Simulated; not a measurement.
# CaS, PBE: a self-consistent calculation at fixed positions

Program: an electronic-structure code (development build), plane waves with its own PAW datasets. The cell is a known structure type with other elements put in, at an estimated volume. It was generated, and needn't be a real material.

## Input

Lengths are in Å, energies in eV and positions fractional. Keys for the starting density, mixing and convergence are left out.

```yaml
crystal:
  lattice:
    - [0.0, 2.896816, 2.896816]
    - [2.896816, 0.0, 2.896816]
    - [2.896816, 2.896816, 0.0]
  atoms:
    - { symbol: Ca, position: [0.0, 0.0, 0.0] }
    - { symbol: S, position: [0.5, 0.5, 0.5] }
kpoints:
  mp_grid: { grid: [5, 5, 5], shift: [0.0, 0.0, 0.0] }
magnetization:
  spin_polarized: false
scf:
  occupations: { method: gaussian, width: 0.2246 }
  lower_state_search: "off"
hamiltonian:
  pseudopotentials: { kind: paw }
  xc: pbe
basis:
  ecutwfc: 420
```

## Result

- Free energy: -2723.2455 eV per cell, -1361.6228 eV per atom (its zero depends on the PAW datasets)
- Energy extrapolated to zero smearing: -2723.2455 eV per cell
- Valence electrons: 16
- k-points at the start of the run: 10
- Spin: not polarised

Electrons near each atom are the smooth valence density's integral over a sphere (radii in Å: Ca 1.40, S 1.32). The spheres may overlap, only waves up to 11 Å⁻¹ are summed, and the values aren't ionic charges.

| Atom | Electrons |
|---|---|
| Ca 1 | 8.41 |
| S 2 | 5.37 |

Long-wave Fourier components of the smooth valence density, as its integral over the cell times exp(-iG·r), in electrons:

| h k l | d, Å | Re | Im |
|---|---|---|---|
| 0 0 1 | 3.345 | 2.88 | 0.00 |
| 0 1 0 | 3.345 | 2.88 | 0.00 |
| 1 0 0 | 3.345 | 2.88 | 0.00 |
| 1 1 1 | 3.345 | 2.88 | 0.00 |
| 0 1 1 | 2.897 | 7.98 | 0.00 |
| 1 0 1 | 2.897 | 7.98 | 0.00 |
| 1 1 0 | 2.897 | 7.98 | 0.00 |
| 0 1 -1 | 2.048 | 4.57 | 0.00 |
| 1 0 -1 | 2.048 | 4.57 | 0.00 |
| 1 1 2 | 2.048 | 4.57 | 0.00 |
| 1 2 1 | 2.048 | 4.57 | 0.00 |
| 1 -1 0 | 2.048 | 4.57 | 0.00 |
| 2 1 1 | 2.048 | 4.57 | 0.00 |
| 0 1 2 | 1.747 | 2.58 | 0.00 |

This state isn't known to be the ground state.
